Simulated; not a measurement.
# As3Ir6, a composed functional: a self-consistent calculation at fixed positions

Program: an electronic-structure code (development build), plane waves with its own PAW datasets. The cell is a known structure type with other elements put in, at an estimated volume. It was generated, and needn't be a real material.

## Input

Lengths are in Å, energies in eV and positions fractional. Keys for the starting density, mixing and convergence are left out.

```yaml
crystal:
  lattice:
    - [3.170257, 5.491043, 0.0]
    - [-3.170257, 5.491043, 0.0]
    - [0.0, 0.0, 3.659945]
  atoms:
    - { symbol: As, position: [0.3333, 0.3334, 0.0] }
    - { symbol: As, position: [0.6667, 0.6666, 0.0] }
    - { symbol: Ir, position: [0.2575, 0.7425, 0.0] }
    - { symbol: Ir, position: [0.7425, 0.0, 0.0] }
    - { symbol: Ir, position: [0.0, 0.2575, 0.0] }
    - { symbol: Ir, position: [0.5957, 0.4043, 0.5] }
    - { symbol: Ir, position: [0.4043, 0.0, 0.5] }
    - { symbol: Ir, position: [0.0, 0.5957, 0.5] }
    - { symbol: As, position: [0.0, 0.0, 0.5] }
kpoints:
  mp_grid: { grid: [2, 2, 3], shift: [0, 0, 0] }
magnetization:
  spin_polarized: false
scf:
  occupations: { method: fermi_dirac }
hamiltonian:
  pseudopotentials: { kind: paw }
  xc:
    exchange: pbe
    correlation: pbe
    exx: { coeff: 0.185, omega: 0.233 }
basis:
  ecutwfc: 420
```

## Result

The hybrid ran on the mesh above. Its free energy and density were then corrected to a 4×4×5 mesh, by adding the change that a PBE run showed between the two meshes.

- Free energy: -86187.9850 eV per cell, -9576.4428 eV per atom (its zero depends on the PAW datasets)
- Valence electrons: 147
- k-points at the start of the run: 6
- Spin: not polarised

Electrons near each atom are the smooth valence density's integral over a sphere (radii in Å: As 1.40, Ir 1.40). The spheres may overlap, only waves up to 11 Å⁻¹ are summed, and the values aren't ionic charges.

| Atom | Electrons |
|---|---|
| As 1 | 14.77 |
| As 2 | 14.77 |
| Ir 3 | 16.43 |
| Ir 4 | 16.43 |
| Ir 5 | 16.43 |
| Ir 6 | 16.11 |
| Ir 7 | 16.11 |
| Ir 8 | 16.11 |
| As 9 | 15.04 |

Long-wave Fourier components of the smooth valence density, as its integral over the cell times exp(-iG·r), in electrons:

| h k l | d, Å | Re | Im |
|---|---|---|---|
| 0 1 0 | 5.491 | 3.63 | 0.00 |
| 1 0 0 | 5.491 | 3.64 | 0.00 |
| 1 1 0 | 5.491 | 3.64 | 0.00 |
| 0 0 1 | 3.660 | 11.0 | 0.00 |
| 1 2 0 | 3.170 | 5.98 | 0.30 |
| 1 -1 0 | 3.170 | 5.98 | 0.30 |
| 2 1 0 | 3.170 | 5.98 | -0.30 |
| 0 1 1 | 3.046 | -4.44 | 0.00 |
| 0 1 -1 | 3.046 | -4.44 | 0.00 |
| 1 0 1 | 3.046 | -4.43 | 0.00 |
| 1 0 -1 | 3.046 | -4.43 | 0.00 |
| 1 1 1 | 3.046 | -4.43 | 0.00 |
| 1 1 -1 | 3.046 | -4.43 | 0.00 |
| 0 2 0 | 2.745 | 6.59 | 0.00 |

This state isn't known to be the ground state.
